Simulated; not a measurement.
# SrVO3, a composed functional: a self-consistent calculation at fixed positions

Program: an electronic-structure code (development build), plane waves with its own PAW datasets. The cell is strained, with displaced atoms. It was generated, and needn't be a real material.

## Input

Lengths are in Å, energies in eV and positions fractional. Keys for the starting density, mixing and convergence are left out.

```yaml
crystal:
  lattice:
    - [3.819021, 0.052681, 0.031242]
    - [0.052681, 3.914206, 0.005711]
    - [0.031242, 0.005711, 3.838096]
  atoms:
    - { symbol: Sr, position: [0.980695, 0.019523, 0.010786] }
    - { symbol: V, position: [0.496186, 0.483132, 0.474402], spin: 2.0 }
    - { symbol: O, position: [0.48482, 0.986155, 0.482938] }
    - { symbol: O, position: [0.024166, 0.492413, 0.496439] }
    - { symbol: O, position: [0.498949, 0.515467, 0.031617] }
kpoints:
  mp_grid: { grid: [5, 5, 5], shift: [0, 0, 0] }
magnetization:
  spin_polarized: true
scf:
  occupations: { method: fermi_dirac, width: 0.0195 }
hamiltonian:
  pseudopotentials: { kind: paw }
  xc: { exchange: pbesol, correlation: pbesol, exx: { coeff: 0.208 } }
basis:
  ecutwfc: 420
```

## Result

- Free energy: -8090.6243 eV per cell, -1618.1249 eV per atom (its zero depends on the PAW datasets)
- Energy extrapolated to zero smearing: -8090.6243 eV per cell
- Valence electrons: 41
- k-points at the start of the run: 63
- Spin: collinear
- Total spin moment of the cell: about 1.0 μB

Electrons near each atom are the smooth valence density's integral over a sphere (radii in Å: Sr 1.40, V 1.40, O 0.95). The spheres may overlap, only waves up to 11 Å⁻¹ are summed, and the values aren't ionic charges. The spin moments are the program's own, from other spheres that don't overlap.

| Atom | Electrons | Spin moment, μB |
|---|---|---|
| Sr 1 | 8.08 | 0.00 |
| V 2 | 13.79 | 0.70 |
| O 3 | 5.75 | 0.03 |
| O 4 | 5.79 | 0.01 |
| O 5 | 5.81 | -0.03 |

Long-wave Fourier components of the smooth valence density, as its integral over the cell times exp(-iG·r), in electrons:

| h k l | d, Å | Re | Im |
|---|---|---|---|
| 0 1 0 | 3.913 | -8.52 | -1.06 |
| 0 0 1 | 3.838 | -8.68 | -3.64 |
| 1 0 0 | 3.818 | -8.64 | -0.81 |
| 1 1 0 | 2.771 | 7.54 | 0.28 |
| 0 1 1 | 2.744 | 7.39 | 1.98 |
| 0 1 -1 | 2.736 | 7.49 | -0.92 |
| 1 0 1 | 2.729 | 7.30 | 3.89 |
| 1 -1 0 | 2.696 | 7.23 | 1.60 |
| 1 0 -1 | 2.685 | 7.40 | -0.48 |
| 1 1 1 | 2.261 | 7.24 | -2.40 |
| 1 1 -1 | 2.232 | 6.99 | 0.61 |
| 1 -1 1 | 2.216 | 6.90 | -0.58 |
| 1 -1 -1 | 2.196 | 6.66 | 2.33 |
| 0 2 0 | 1.956 | 16.1 | 0.84 |

This state isn't known to be the ground state.
